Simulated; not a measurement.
# Rh2Mo6, PBE: a self-consistent calculation at fixed positions

Program: an electronic-structure code (development build), plane waves with its own PAW datasets. The cell is a known structure type with other elements put in, then strained and with its atoms displaced. It was generated, and needn't be a real material.

## Input

Lengths are in Å, energies in eV and positions fractional. Keys for the starting density, mixing and convergence are left out.

```yaml
crystal:
  lattice:
    - [4.976132, -0.015099, 0.019422]
    - [-0.015099, 4.944791, 0.005364]
    - [0.019422, 0.005364, 4.956559]
  atoms:
    - { symbol: Rh, position: [0.985906, 0.03165, 0.995664] }
    - { symbol: Rh, position: [0.458711, 0.529392, 0.503726] }
    - { symbol: Mo, position: [0.223828, 0.967857, 0.514011] }
    - { symbol: Mo, position: [0.530422, 0.720713, 0.04144] }
    - { symbol: Mo, position: [0.70819, 0.006488, 0.485942] }
    - { symbol: Mo, position: [0.483871, 0.23236, 0.017952] }
    - { symbol: Mo, position: [0.978069, 0.499996, 0.741945] }
    - { symbol: Mo, position: [0.035995, 0.514357, 0.257704] }
kpoints:
  mp_grid: { grid: [4, 4, 4], shift: [0.5, 0.5, 0.0] }
magnetization:
  spin_polarized: false
scf:
  occupations: { method: fermi_dirac }
  lower_state_search: "off"
hamiltonian:
  pseudopotentials: { kind: paw }
  xc: pbe
basis:
  ecutwfc: 420
```

## Result

- Free energy: -42540.6638 eV per cell, -5317.5830 eV per atom (its zero depends on the PAW datasets)
- Energy extrapolated to zero smearing: -42540.5210 eV per cell
- Valence electrons: 118
- k-points at the start of the run: 32
- Spin: not polarised

Electrons near each atom are the smooth valence density's integral over a sphere (radii in Å: Rh 1.40, Mo 1.40). The spheres may overlap, only waves up to 11 Å⁻¹ are summed, and the values aren't ionic charges.

| Atom | Electrons |
|---|---|
| Rh 1 | 16.54 |
| Rh 2 | 16.77 |
| Mo 3 | 12.99 |
| Mo 4 | 12.98 |
| Mo 5 | 12.89 |
| Mo 6 | 12.90 |
| Mo 7 | 12.89 |
| Mo 8 | 13.01 |

Long-wave Fourier components of the smooth valence density, as its integral over the cell times exp(-iG·r), in electrons:

| h k l | d, Å | Re | Im |
|---|---|---|---|
| 1 0 0 | 4.976 | -0.77 | -2.59 |
| 0 0 1 | 4.956 | -1.45 | -3.40 |
| 0 1 0 | 4.945 | -1.02 | 2.46 |
| 1 0 1 | 3.525 | 4.92 | 8.97 |
| 1 -1 0 | 3.518 | 4.82 | 7.56 |
| 0 1 1 | 3.504 | 8.12 | -6.10 |
| 1 0 -1 | 3.498 | 7.53 | 1.30 |
| 1 1 0 | 3.497 | 5.85 | 1.31 |
| 0 1 -1 | 3.497 | 4.34 | -6.69 |
| 1 -1 1 | 2.874 | 10.4 | -1.90 |
| 1 1 1 | 2.867 | 1.61 | -1.45 |
| 1 -1 -1 | 2.864 | 2.33 | -1.85 |
| 1 1 -1 | 2.848 | -5.30 | -3.01 |
| 2 0 0 | 2.488 | 28.6 | -1.17 |

This state isn't known to be the ground state.
